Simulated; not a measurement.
# Co, PBE: a self-consistent calculation at fixed positions

Program: an electronic-structure code (development build), plane waves with its own PAW datasets. The system is an isolated atom, molecule or cluster in a periodic box.

## Input

Lengths are in Å, energies in eV and positions fractional. Keys for the starting density, mixing and convergence are left out.

```yaml
crystal:
  lattice:
    - [9.519974, 0.0, 0.0]
    - [0.0, 9.256679, 0.0]
    - [0.0, 0.0, 6.634909]
  atoms:
    - { symbol: Co, position: [0.347254, 0.80396, 0.00966] }
kpoints:
  mp_grid: { grid: [1, 1, 1], shift: [0.0, 0.0, 0.0] }
magnetization:
  spin_polarized: false
scf:
  occupations: { method: fermi_dirac }
  lower_state_search: "off"
hamiltonian:
  pseudopotentials: { kind: paw }
  xc: pbe
basis:
  ecutwfc: 420
```

## Result

- Free energy: -5119.7899 eV per cell, -5119.7899 eV per atom (its zero depends on the PAW datasets)
- Energy extrapolated to zero smearing: -5119.4635 eV per cell
- Valence electrons: 17
- k-points at the start of the run: 1
- Spin: not polarised

Electrons near each atom are the smooth valence density's integral over a sphere (radii in Å: Co 1.39). The spheres may overlap, only waves up to 11 Å⁻¹ are summed, and the values aren't ionic charges.

| Atom | Electrons |
|---|---|
| Co 1 | 15.75 |

Long-wave Fourier components of the smooth valence density, as its integral over the cell times exp(-iG·r), in electrons:

| h k l | d, Å | Re | Im |
|---|---|---|---|
| 1 0 0 | 9.520 | -9.38 | -13.4 |
| 0 1 0 | 9.257 | 5.42 | 15.4 |
| 1 1 0 | 6.637 | 9.15 | -12.8 |
| 1 -1 0 | 6.637 | -15.2 | 4.23 |
| 0 0 1 | 6.635 | 15.7 | -0.95 |
| 1 0 1 | 5.443 | -9.46 | -11.9 |
| 1 0 -1 | 5.443 | -7.95 | -12.9 |
| 0 1 1 | 5.393 | 5.90 | 14.0 |
| 0 1 -1 | 5.393 | 4.17 | 14.6 |
| 2 0 0 | 4.760 | -5.05 | 13.9 |
| 1 1 1 | 4.692 | 7.82 | -12.5 |
| 1 1 -1 | 4.692 | 9.27 | -11.4 |
| 1 -1 1 | 4.692 | -13.9 | 4.80 |
| 1 -1 -1 | 4.692 | -14.4 | 3.09 |

This state isn't known to be the ground state.
